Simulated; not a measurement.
# Pr2Hg2, PBE: a self-consistent calculation at fixed positions

Program: an electronic-structure code (development build), plane waves with its own PAW datasets. The cell is strained, with displaced atoms. It was generated, and needn't be a real material.

## Input

Lengths are in Å, energies in eV and positions fractional. Keys for the starting density, mixing and convergence are left out.

```yaml
crystal:
  lattice:
    - [7.757736, -0.005291, -0.14766]
    - [-0.002646, 3.913686, -0.052996]
    - [-0.07383, -0.052996, 3.927354]
  atoms:
    - { symbol: Pr, position: [0.25233, 0.460838, 0.597613] }
    - { symbol: Pr, position: [0.752108, 0.600591, 0.522695] }
    - { symbol: Hg, position: [0.033996, 0.941936, 0.941533] }
    - { symbol: Hg, position: [0.455144, 0.960434, 0.058158] }
kpoints:
  mp_grid: { grid: [3, 5, 5], shift: [0.0, 0.0, 0.5] }
magnetization:
  spin_polarized: true
scf:
  occupations: { method: fermi_dirac }
hamiltonian:
  pseudopotentials: { kind: paw }
  xc: pbe
basis:
  ecutwfc: 420
```

## Result

- Free energy: -41497.2250 eV per cell, -10374.3062 eV per atom (its zero depends on the PAW datasets)
- Energy extrapolated to zero smearing: -41497.0180 eV per cell
- Valence electrons: 66
- k-points at the start of the run: 38
- Spin: collinear
- Total spin moment of the cell: about 5.3 μB

Electrons near each atom are the smooth valence density's integral over a sphere (radii in Å: Pr 1.40, Hg 1.40). The spheres may overlap, only waves up to 11 Å⁻¹ are summed, and the values aren't ionic charges. The spin moments are the program's own, from other spheres that don't overlap.

| Atom | Electrons | Spin moment, μB |
|---|---|---|
| Pr 1 | 10.50 | 2.22 |
| Pr 2 | 10.41 | 2.38 |
| Hg 3 | 18.71 | 0.03 |
| Hg 4 | 18.67 | 0.03 |

Long-wave Fourier components of the smooth valence density, as its integral over the cell times exp(-iG·r), in electrons:

| h k l | d, Å | Re | Im |
|---|---|---|---|
| 1 0 0 | 7.754 | 0.30 | -9.10 |
| 0 0 1 | 3.924 | 14.3 | 5.59 |
| 0 1 0 | 3.913 | 15.0 | 11.7 |
| 2 0 0 | 3.877 | 11.1 | 2.22 |
| 1 0 -1 | 3.556 | -2.52 | -17.5 |
| 1 -1 0 | 3.496 | 3.42 | -7.09 |
| 1 1 0 | 3.490 | -3.89 | -3.76 |
| 1 0 1 | 3.449 | 2.80 | 2.15 |
| 2 0 -1 | 2.812 | 24.6 | 4.45 |
| 0 1 -1 | 2.809 | 29.2 | 8.17 |
| 2 -1 0 | 2.757 | 28.0 | -3.17 |
| 2 1 0 | 2.751 | 28.2 | 5.68 |
| 0 1 1 | 2.734 | 27.9 | 1.13 |
| 2 0 1 | 2.707 | 31.1 | -2.14 |

This state isn't known to be the ground state. An open f shell has many self-consistent states, and a run often ends in a higher one.
